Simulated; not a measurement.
# Os4Dy, r2SCAN: a self-consistent calculation at fixed positions

Program: an electronic-structure code (development build), plane waves with its own PAW datasets. The cell is a known structure type with other elements put in, then strained and with its atoms displaced. It was generated, and needn't be a real material.

## Input

Lengths are in Å, energies in eV and positions fractional. Keys for the starting density, mixing and convergence are left out.

```yaml
crystal:
  lattice:
    - [0.023287, 4.429323, 0.012126]
    - [4.486886, 0.023287, 0.009414]
    - [2.243336, 2.21117, -5.615287]
  atoms:
    - { symbol: Os, position: [0.764089, 0.264143, 0.489967] }
    - { symbol: Os, position: [0.252252, 0.747478, 0.494624] }
    - { symbol: Os, position: [0.375148, 0.368467, 0.245993] }
    - { symbol: Os, position: [0.590177, 0.592841, 0.802454] }
    - { symbol: Dy, position: [0.021631, 0.010633, 0.008635] }
kpoints:
  mp_grid: { grid: [4, 4, 3], shift: [0.0, 0.0, 0.5] }
magnetization:
  spin_polarized: false
scf:
  occupations: { method: fermi_dirac }
  lower_state_search: standard
hamiltonian:
  pseudopotentials: { kind: paw }
  xc: r2scan
basis:
  ecutwfc: 500
```

## Result

- Free energy: -56200.9060 eV per cell, -11240.1812 eV per atom (its zero depends on the PAW datasets)
- Energy extrapolated to zero smearing: -56200.6896 eV per cell
- Valence electrons: 84
- k-points at the start of the run: 26
- Spin: not polarised

Electrons near each atom are the smooth valence density's integral over a sphere (radii in Å: Os 1.40, Dy 1.40). The spheres may overlap, only waves up to 11 Å⁻¹ are summed, and the values aren't ionic charges.

| Atom | Electrons |
|---|---|
| Os 1 | 14.56 |
| Os 2 | 14.55 |
| Os 3 | 14.84 |
| Os 4 | 14.64 |
| Dy 5 | 17.64 |

Long-wave Fourier components of the smooth valence density, as its integral over the cell times exp(-iG·r), in electrons:

| h k l | d, Å | Re | Im |
|---|---|---|---|
| 0 0 1 | 5.626 | -5.14 | -2.93 |
| 0 1 0 | 4.173 | -3.86 | -3.14 |
| 0 1 1 | 4.162 | -2.17 | -1.31 |
| 1 0 0 | 4.129 | -2.29 | -4.08 |
| 1 0 1 | 4.114 | -3.26 | -2.14 |
| 1 1 1 | 3.169 | 12.5 | -1.05 |
| 1 -1 0 | 3.136 | 12.8 | -0.85 |
| 0 1 -1 | 2.884 | 21.8 | 2.12 |
| 0 1 2 | 2.872 | 19.9 | -3.73 |
| 1 0 -1 | 2.870 | 19.2 | 1.24 |
| 1 0 2 | 2.855 | 20.5 | -4.70 |
| 0 0 2 | 2.813 | 13.6 | 5.13 |
| 1 1 0 | 2.769 | 31.0 | -3.14 |
| 1 1 2 | 2.753 | 30.3 | -3.63 |

This state isn't known to be the ground state.
